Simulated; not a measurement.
# Li2O3Nd, r2SCAN: a self-consistent calculation at fixed positions

Program: an electronic-structure code (development build), plane waves with its own PAW datasets. The cell is a known structure type with other elements put in, then strained and with its atoms displaced. It was generated, and needn't be a real material.

## Input

Lengths are in Å, energies in eV and positions fractional. Keys for the starting density, mixing and convergence are left out.

```yaml
crystal:
  lattice:
    - [-0.03048, 4.338968, -0.022091]
    - [4.676803, -2.202249, -0.065736]
    - [0.056051, 0.017336, -3.35382]
  atoms:
    - { symbol: Li, position: [0.667747, 0.349325, 0.504282] }
    - { symbol: Li, position: [0.326062, 0.666227, 0.492566] }
    - { symbol: O, position: [0.473862, 0.969245, 0.001024] }
    - { symbol: O, position: [0.839833, 0.701417, 0.511426] }
    - { symbol: O, position: [0.164795, 0.289226, 0.479773] }
    - { symbol: Nd, position: [0.013863, 0.007946, 0.977649] }
kpoints:
  mp_grid: { grid: [5, 4, 5], shift: [0.5, 0.5, 0.5] }
magnetization:
  spin_polarized: false
scf:
  occupations: { method: fermi_dirac }
  lower_state_search: standard
hamiltonian:
  pseudopotentials: { kind: paw }
  xc: r2scan
basis:
  ecutwfc: 500
```

## Result

- Free energy: -9466.6371 eV per cell, -1577.7729 eV per atom (its zero depends on the PAW datasets)
- Energy extrapolated to zero smearing: -9466.5645 eV per cell
- Valence electrons: 38
- k-points at the start of the run: 50
- Spin: not polarised

Electrons near each atom are the smooth valence density's integral over a sphere (radii in Å: Li 1.40, O 0.95, Nd 1.40). The spheres may overlap, only waves up to 11 Å⁻¹ are summed, and the values aren't ionic charges.

| Atom | Electrons |
|---|---|
| Li 1 | 3.96 |
| Li 2 | 3.65 |
| O 3 | 5.72 |
| O 4 | 5.78 |
| O 5 | 5.80 |
| Nd 6 | 12.05 |

Long-wave Fourier components of the smooth valence density, as its integral over the cell times exp(-iG·r), in electrons:

| h k l | d, Å | Re | Im |
|---|---|---|---|
| 0 1 0 | 4.659 | 9.65 | 0.65 |
| 1 -1 0 | 3.955 | 8.51 | -0.63 |
| 1 0 0 | 3.912 | 6.82 | -1.73 |
| 0 0 1 | 3.352 | -1.56 | 0.70 |
| 0 1 1 | 2.765 | 13.7 | 1.32 |
| 0 1 -1 | 2.679 | 14.5 | -0.34 |
| 1 0 1 | 2.576 | -2.20 | -0.39 |
| 1 -1 -1 | 2.563 | -3.47 | -0.30 |
| 1 -1 1 | 2.552 | -2.02 | 0.90 |
| 1 -2 0 | 2.543 | -2.58 | 1.90 |
| 1 0 -1 | 2.516 | -0.76 | -1.66 |
| 1 1 0 | 2.509 | -3.03 | -2.31 |
| 0 2 0 | 2.330 | 0.17 | 0.65 |
| 2 -1 0 | 2.169 | 16.9 | -0.10 |

This state isn't known to be the ground state.
